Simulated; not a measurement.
# K2NaAlF6, r2SCAN: a self-consistent calculation at fixed positions

Program: an electronic-structure code (development build), plane waves with its own PAW datasets. The cell matches entry 9009341 of the Crystallography Open Database, at 0.979 times its volume per atom.

## Input

Lengths are in Å, energies in eV and positions fractional. Keys for the starting density, mixing and convergence are left out.

```yaml
crystal:
  lattice:
    - [0.0, 4.029737, 4.029737]
    - [4.029737, 0.0, 4.029737]
    - [4.029737, 4.029737, 0.0]
  atoms:
    - { symbol: K, position: [0.25, 0.25, 0.25] }
    - { symbol: K, position: [0.75, 0.75, 0.75] }
    - { symbol: Na, position: [0.5, 0.5, 0.5] }
    - { symbol: Al, position: [0.0, 0.0, 0.0] }
    - { symbol: F, position: [0.7775, 0.2225, 0.2225] }
    - { symbol: F, position: [0.2225, 0.7775, 0.2225] }
    - { symbol: F, position: [0.2225, 0.7775, 0.7775] }
    - { symbol: F, position: [0.7775, 0.2225, 0.7775] }
    - { symbol: F, position: [0.2225, 0.2225, 0.7775] }
    - { symbol: F, position: [0.7775, 0.7775, 0.2225] }
kpoints:
  mp_grid: { grid: [4, 4, 4], shift: [0.0, 0.0, 0.0] }
magnetization:
  spin_polarized: false
scf:
  occupations: { method: fermi_dirac }
  lower_state_search: "off"
hamiltonian:
  pseudopotentials: { kind: paw }
  xc: r2scan
basis:
  ecutwfc: 500
```

## Result

- Free energy: -9989.8293 eV per cell, -998.9829 eV per atom (its zero depends on the PAW datasets)
- Energy extrapolated to zero smearing: -9989.8293 eV per cell
- Valence electrons: 72
- k-points at the start of the run: 8
- Spin: not polarised

Electrons near each atom are the smooth valence density's integral over a sphere (radii in Å: K 1.40, Na 1.40, Al 1.40, F 0.96). The spheres may overlap, only waves up to 11 Å⁻¹ are summed, and the values aren't ionic charges.

| Atom | Electrons |
|---|---|
| K 1 | 7.84 |
| K 2 | 7.84 |
| Na 3 | 8.53 |
| Al 4 | 5.00 |
| F 5 | 6.81 |
| F 6 | 6.81 |
| F 7 | 6.81 |
| F 8 | 6.81 |
| F 9 | 6.81 |
| F 10 | 6.81 |

Long-wave Fourier components of the smooth valence density, as its integral over the cell times exp(-iG·r), in electrons:

| h k l | d, Å | Re | Im |
|---|---|---|---|
| 0 0 1 | 4.653 | 0.27 | 0.00 |
| 0 1 0 | 4.653 | 0.27 | 0.00 |
| 1 0 0 | 4.653 | 0.27 | 0.00 |
| 1 1 1 | 4.653 | 0.27 | 0.00 |
| 0 1 1 | 4.030 | 9.03 | 0.00 |
| 1 0 1 | 4.030 | 9.03 | 0.00 |
| 1 1 0 | 4.030 | 9.03 | 0.00 |
| 0 1 -1 | 2.849 | 6.94 | 0.00 |
| 1 0 -1 | 2.849 | 6.94 | 0.00 |
| 1 1 2 | 2.849 | 6.94 | 0.00 |
| 1 2 1 | 2.849 | 6.94 | 0.00 |
| 1 -1 0 | 2.849 | 6.94 | 0.00 |
| 2 1 1 | 2.849 | 6.94 | 0.00 |
| 0 1 2 | 2.430 | -7.44 | 0.00 |

This state isn't known to be the ground state.
